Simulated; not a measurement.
# Fe4As4S4, PBE: a self-consistent calculation at fixed positions

Program: an electronic-structure code (development build), plane waves with its own PAW datasets. The cell is strained, with displaced atoms. It was generated, and needn't be a real material.

## Input

Lengths are in Å, energies in eV and positions fractional. Keys for the starting density, mixing and convergence are left out.

```yaml
crystal:
  lattice:
    - [5.857756, 0.029888, -0.048172]
    - [0.029505, 5.71176, 0.010901]
    - [-2.274227, -0.001072, 5.445566]
  atoms:
    - { symbol: Fe, position: [0.23429, 0.998187, 0.272775] }
    - { symbol: Fe, position: [0.69485, 0.974332, 0.692436] }
    - { symbol: Fe, position: [0.280538, 0.473385, 0.782199] }
    - { symbol: Fe, position: [0.727071, 0.526373, 0.238817] }
    - { symbol: As, position: [0.166728, 0.410503, 0.327528] }
    - { symbol: As, position: [0.851109, 0.649331, 0.661475] }
    - { symbol: As, position: [0.185693, 0.165505, 0.839744] }
    - { symbol: As, position: [0.848369, 0.89811, 0.117043] }
    - { symbol: S, position: [0.353097, 0.667134, 0.170556] }
    - { symbol: S, position: [0.641032, 0.407264, 0.811865] }
    - { symbol: S, position: [0.346744, 0.894755, 0.676047] }
    - { symbol: S, position: [0.635354, 0.14509, 0.33536] }
kpoints:
  mp_grid: { grid: [4, 3, 4], shift: [0.0, 0.5, 0.5] }
magnetization:
  spin_polarized: false
scf:
  occupations: { method: fermi_dirac }
  lower_state_search: "off"
hamiltonian:
  pseudopotentials: { kind: paw }
  xc: pbe
basis:
  ecutwfc: 420
```

## Result

- Free energy: -40955.5497 eV per cell, -3412.9625 eV per atom (its zero depends on the PAW datasets)
- Energy extrapolated to zero smearing: -40955.4519 eV per cell
- Valence electrons: 148
- k-points at the start of the run: 24
- Spin: not polarised

Electrons near each atom are the smooth valence density's integral over a sphere (radii in Å: Fe 1.40, As 1.40, S 1.32). The spheres may overlap, only waves up to 11 Å⁻¹ are summed, and the values aren't ionic charges.

| Atom | Electrons |
|---|---|
| Fe 1 | 16.37 |
| Fe 2 | 16.56 |
| Fe 3 | 16.78 |
| Fe 4 | 16.04 |
| As 5 | 14.17 |
| As 6 | 14.45 |
| As 7 | 14.74 |
| As 8 | 14.29 |
| S 9 | 5.61 |
| S 10 | 5.55 |
| S 11 | 5.68 |
| S 12 | 5.41 |

Long-wave Fourier components of the smooth valence density, as its integral over the cell times exp(-iG·r), in electrons:

| h k l | d, Å | Re | Im |
|---|---|---|---|
| 0 1 0 | 5.712 | -1.13 | 3.23 |
| 0 0 1 | 5.427 | -0.10 | 1.14 |
| 1 0 0 | 5.386 | 7.31 | -3.17 |
| 1 0 -1 | 4.907 | 2.79 | 2.66 |
| 0 1 1 | 3.942 | 6.29 | -1.80 |
| 1 1 0 | 3.940 | -26.0 | 4.55 |
| 0 1 -1 | 3.926 | 1.62 | -2.44 |
| 1 -1 0 | 3.897 | 25.6 | 0.67 |
| 1 1 -1 | 3.734 | 33.2 | 13.1 |
| 1 -1 -1 | 3.710 | 35.3 | -1.56 |
| 1 0 1 | 3.239 | 1.48 | -8.68 |
| 1 0 -2 | 2.929 | -37.7 | 9.24 |
| 2 0 -1 | 2.910 | 5.55 | 4.80 |
| 0 2 0 | 2.856 | 41.6 | 4.50 |

This state isn't known to be the ground state.
